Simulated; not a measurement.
# As2Na6, PBE with spin-orbit coupling: a self-consistent calculation at fixed positions

Program: an electronic-structure code (development build), plane waves with its own PAW datasets. The cell is strained, with displaced atoms. It was generated, and needn't be a real material.

## Input

Lengths are in Å, energies in eV and positions fractional. Keys for the starting density, mixing and convergence are left out.

```yaml
crystal:
  lattice:
    - [5.080385, -0.002833, -0.047744]
    - [-2.542646, 4.383207, 0.004438]
    - [-0.08341, -0.039204, 8.673832]
  atoms:
    - { symbol: As, position: [0.299854, 0.666045, 0.246152] }
    - { symbol: As, position: [0.660162, 0.355669, 0.762177] }
    - { symbol: Na, position: [0.021275, 0.004515, 0.259395] }
    - { symbol: Na, position: [0.007804, 0.016492, 0.730748] }
    - { symbol: Na, position: [0.336998, 0.676199, 0.582211] }
    - { symbol: Na, position: [0.677891, 0.318597, 0.081801] }
    - { symbol: Na, position: [0.323395, 0.64193, 0.895009] }
    - { symbol: Na, position: [0.671498, 0.330528, 0.410336] }
kpoints:
  mp_grid: { grid: [4, 4, 2], shift: [0.5, 0.5, 0.0] }
magnetization:
  noncollinear: true
  spin_orbit: true
scf:
  occupations: { method: fermi_dirac }
hamiltonian:
  pseudopotentials: { kind: paw_fr }
  xc: pbe
basis:
  ecutwfc: 420
```

## Result

- Free energy: -18634.2249 eV per cell, -2329.2781 eV per atom (its zero depends on the PAW datasets)
- Energy extrapolated to zero smearing: -18634.2240 eV per cell
- Valence electrons: 84
- k-points at the start of the run: 16
- Spin: spinor wavefunctions, with every site's spin moment under 0.01 μB

Electrons near each atom are the smooth valence density's integral over a sphere (radii in Å: As 1.40, Na 1.40). The spheres may overlap, only waves up to 11 Å⁻¹ are summed, and the values aren't ionic charges.

| Atom | Electrons |
|---|---|
| As 1 | 13.99 |
| As 2 | 14.00 |
| Na 3 | 8.35 |
| Na 4 | 8.33 |
| Na 5 | 8.30 |
| Na 6 | 8.32 |
| Na 7 | 8.31 |
| Na 8 | 8.29 |

Long-wave Fourier components of the smooth valence density, as the integral over the cell of the density times exp(-iG·r), in electrons:

| h k l | d, Å | Re | Im |
|---|---|---|---|
| 0 0 1 | 8.672 | -0.54 | 0.59 |
| 1 -1 0 | 4.397 | -13.5 | -1.81 |
| 1 0 0 | 4.392 | -9.70 | -2.48 |
| 0 1 0 | 4.382 | -13.9 | -0.86 |
| 0 0 2 | 4.336 | -26.6 | 1.56 |
| 1 0 -1 | 3.952 | 7.17 | 4.26 |
| 1 -1 -1 | 3.941 | -7.15 | -5.05 |
| 0 1 -1 | 3.925 | -9.14 | 0.51 |
| 1 -1 1 | 3.903 | 4.06 | 4.02 |
| 0 1 1 | 3.897 | 4.22 | -4.34 |
| 1 0 1 | 3.886 | -9.03 | -1.98 |
| 1 0 -2 | 3.119 | -9.03 | 5.39 |
| 1 -1 -2 | 3.106 | -10.9 | 1.88 |
| 0 1 -2 | 3.096 | -8.96 | 2.28 |

This state isn't known to be the ground state.
